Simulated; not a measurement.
# Ca4Au4Sb2, r2SCAN: a self-consistent calculation at fixed positions

Program: an electronic-structure code (development build), plane waves with its own PAW datasets. The cell is a known structure type with other elements put in, at an estimated volume. It was generated, and needn't be a real material.

## Input

Lengths are in Å, energies in eV and positions fractional. Keys for the starting density, mixing and convergence are left out.

```yaml
crystal:
  lattice:
    - [7.921427, 0.0, 0.0]
    - [0.0, 7.921427, 0.0]
    - [0.0, 0.0, 3.769921]
  atoms:
    - { symbol: Ca, position: [0.1733, 0.6733, 0.5] }
    - { symbol: Ca, position: [0.3267, 0.1733, 0.5] }
    - { symbol: Ca, position: [0.8267, 0.3267, 0.5] }
    - { symbol: Ca, position: [0.6733, 0.8267, 0.5] }
    - { symbol: Au, position: [0.62284, 0.12284, 0.0] }
    - { symbol: Au, position: [0.87716, 0.62284, 0.0] }
    - { symbol: Au, position: [0.37716, 0.87716, 0.0] }
    - { symbol: Au, position: [0.12284, 0.37716, 0.0] }
    - { symbol: Sb, position: [0.0, 0.0, 0.0] }
    - { symbol: Sb, position: [0.5, 0.5, 0.0] }
kpoints:
  mp_grid: { grid: [3, 3, 5], shift: [0.0, 0.0, 0.0] }
magnetization:
  spin_polarized: false
scf:
  occupations: { method: fermi_dirac }
  lower_state_search: "off"
hamiltonian:
  pseudopotentials: { kind: paw }
  xc: r2scan
basis:
  ecutwfc: 500
```

## Result

- Free energy: -72947.2041 eV per cell, -7294.7204 eV per atom (its zero depends on the PAW datasets)
- Energy extrapolated to zero smearing: -72947.1175 eV per cell
- Valence electrons: 146
- k-points at the start of the run: 9
- Spin: not polarised

Electrons near each atom are the smooth valence density's integral over a sphere (radii in Å: Ca 1.40, Au 1.40, Sb 1.40). The spheres may overlap, only waves up to 11 Å⁻¹ are summed, and the values aren't ionic charges.

| Atom | Electrons |
|---|---|
| Ca 1 | 8.47 |
| Ca 2 | 8.47 |
| Ca 3 | 8.47 |
| Ca 4 | 8.47 |
| Au 5 | 17.95 |
| Au 6 | 17.95 |
| Au 7 | 17.95 |
| Au 8 | 17.95 |
| Sb 9 | 13.04 |
| Sb 10 | 13.04 |

Long-wave Fourier components of the smooth valence density, as its integral over the cell times exp(-iG·r), in electrons:

| h k l | d, Å | Re | Im |
|---|---|---|---|
| 1 1 0 | 5.601 | -15.5 | 0.00 |
| 1 -1 0 | 5.601 | -15.5 | 0.00 |
| 0 2 0 | 3.961 | 7.72 | 0.00 |
| 2 0 0 | 3.961 | 7.72 | 0.00 |
| 0 0 1 | 3.770 | 50.2 | 0.00 |
| 1 2 0 | 3.543 | 18.8 | 0.00 |
| 1 -2 0 | 3.543 | -18.8 | 0.00 |
| 2 1 0 | 3.543 | -18.8 | 0.00 |
| 2 -1 0 | 3.543 | 18.8 | 0.00 |
| 1 1 1 | 3.127 | -1.74 | 0.00 |
| 1 1 -1 | 3.127 | -1.74 | 0.00 |
| 1 -1 1 | 3.127 | -1.74 | 0.00 |
| 1 -1 -1 | 3.127 | -1.74 | 0.00 |
| 2 2 0 | 2.801 | 23.6 | 0.00 |

This state isn't known to be the ground state.
